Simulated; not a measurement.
# K2ClBrO4, PBE: a self-consistent calculation at fixed positions

Program: an electronic-structure code (development build), plane waves with its own PAW datasets. The cell is a crystal's, with a point defect. It was generated, and needn't be a real material.

## Input

Lengths are in Å, energies in eV and positions fractional. Keys for the starting density, mixing and convergence are left out.

```yaml
crystal:
  lattice:
    - [3.199043, 3.230243, -0.059672]
    - [3.122961, -3.156965, 0.023221]
    - [0.043752, 0.095831, -7.414648]
  atoms:
    - { symbol: K, position: [0.988686, 0.016178, 0.003654] }
    - { symbol: K, position: [0.015769, 0.009908, 0.49886] }
    - { symbol: Cl, position: [0.472211, 0.517243, 0.752046] }
    - { symbol: Br, position: [0.533294, 0.46617, 0.255384] }
    - { symbol: O, position: [0.122413, 0.477301, 0.745067] }
    - { symbol: O, position: [0.878637, 0.538258, 0.252869] }
    - { symbol: O, position: [0.488148, 0.104499, 0.252632] }
    - { symbol: O, position: [0.53739, 0.874625, 0.757134] }
kpoints:
  mp_grid: { grid: [4, 4, 3], shift: [0.5, 0.0, 0.5] }
magnetization:
  spin_polarized: false
scf:
  occupations: { method: fermi_dirac }
  lower_state_search: "off"
hamiltonian:
  pseudopotentials: { kind: paw }
  xc: pbe
total_charge: -1
basis:
  ecutwfc: 420
```

## Result

- Free energy: -9195.2392 eV per cell, -1149.4049 eV per atom (its zero depends on the PAW datasets)
- Energy extrapolated to zero smearing: -9195.1830 eV per cell
- Valence electrons: 57
- k-points at the start of the run: 24
- Spin: not polarised

Electrons near each atom are the smooth valence density's integral over a sphere (radii in Å: K 1.40, Cl 1.28, Br 1.40, O 0.95). The spheres may overlap, only waves up to 11 Å⁻¹ are summed, and the values aren't ionic charges.

| Atom | Electrons |
|---|---|
| K 1 | 7.86 |
| K 2 | 7.86 |
| Cl 3 | 7.31 |
| Br 4 | 8.08 |
| O 5 | 5.76 |
| O 6 | 5.87 |
| O 7 | 5.84 |
| O 8 | 5.74 |

Long-wave Fourier components of the smooth valence density, as its integral over the cell times exp(-iG·r), in electrons:

| h k l | d, Å | Re | Im |
|---|---|---|---|
| 0 0 1 | 7.412 | -0.24 | 0.05 |
| 1 0 0 | 4.545 | 1.01 | 0.70 |
| 0 1 0 | 4.440 | 1.41 | -0.43 |
| 1 0 1 | 3.921 | 6.71 | 0.49 |
| 1 0 -1 | 3.830 | -7.10 | 1.74 |
| 0 1 -1 | 3.826 | 6.25 | 1.33 |
| 0 1 1 | 3.792 | -5.44 | -1.32 |
| 0 0 2 | 3.706 | -15.9 | 0.65 |
| 1 -1 0 | 3.192 | 5.54 | 1.09 |
| 1 1 0 | 3.160 | 1.32 | -0.20 |
| 1 -1 1 | 2.960 | -15.7 | 2.54 |
| 1 1 1 | 2.919 | -0.19 | 1.15 |
| 1 0 2 | 2.910 | 17.1 | -1.81 |
| 1 -1 -1 | 2.905 | 15.4 | -0.03 |

This state isn't known to be the ground state.
